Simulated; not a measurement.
# ScKTe2, a composed functional: a self-consistent calculation at fixed positions

Program: an electronic-structure code (development build), plane waves with its own PAW datasets. The cell is a known structure type with other elements put in, then strained and with its atoms displaced. It was generated, and needn't be a real material.

## Input

Lengths are in Å, energies in eV and positions fractional. Keys for the starting density, mixing and convergence are left out.

```yaml
crystal:
  lattice:
    - [4.525913, 0.018592, 0.050446]
    - [-2.246856, 3.749136, 0.045313]
    - [0.078505, -2.361536, 7.906795]
  atoms:
    - { symbol: Sc, position: [0.964798, 0.955431, 0.992719] }
    - { symbol: K, position: [0.398855, 0.923383, 0.471773] }
    - { symbol: Te, position: [0.305963, 0.633, 0.797428] }
    - { symbol: Te, position: [0.775781, 0.505274, 0.209831] }
kpoints:
  mp_grid: { grid: [5, 5, 3], shift: [0.0, 0.0, 0.0] }
magnetization:
  spin_polarized: false
scf:
  occupations: { method: fermi_dirac, width: 0.0968 }
  lower_state_search: "off"
hamiltonian:
  pseudopotentials: { kind: paw }
  xc: { exchange: r2scan, correlation: pbe }
basis:
  ecutwfc: 500
```

## Result

- Free energy: -17677.4312 eV per cell, -4419.3578 eV per atom (its zero depends on the PAW datasets)
- Energy extrapolated to zero smearing: -17677.4312 eV per cell
- Valence electrons: 52
- k-points at the start of the run: 38
- Spin: not polarised

Electrons near each atom are the smooth valence density's integral over a sphere (radii in Å: Sc 1.40, K 1.40, Te 1.40). The spheres may overlap, only waves up to 11 Å⁻¹ are summed, and the values aren't ionic charges.

| Atom | Electrons |
|---|---|
| Sc 1 | 9.29 |
| K 2 | 7.88 |
| Te 3 | 14.23 |
| Te 4 | 14.24 |

Long-wave Fourier components of the smooth valence density, as its integral over the cell times exp(-iG·r), in electrons:

| h k l | d, Å | Re | Im |
|---|---|---|---|
| 0 0 1 | 7.948 | 9.95 | -1.16 |
| 0 0 2 | 3.974 | -6.53 | 3.74 |
| 1 0 0 | 3.862 | 0.24 | -1.44 |
| 1 -1 0 | 3.813 | -5.37 | -2.59 |
| 0 1 -1 | 3.690 | 3.90 | -1.21 |
| 1 -1 1 | 3.675 | -9.12 | -1.60 |
| 1 0 -1 | 3.657 | -8.78 | 8.92 |
| 0 1 0 | 3.621 | -6.25 | 13.2 |
| 1 0 1 | 3.316 | 28.6 | 0.47 |
| 1 -1 -1 | 3.242 | 28.4 | 2.54 |
| 0 1 -2 | 3.127 | 29.3 | -5.44 |
| 0 1 1 | 3.005 | -8.67 | 4.20 |
| 1 -1 2 | 3.002 | -2.72 | -2.88 |
| 1 0 -2 | 2.959 | -6.74 | 1.17 |

This state isn't known to be the ground state.
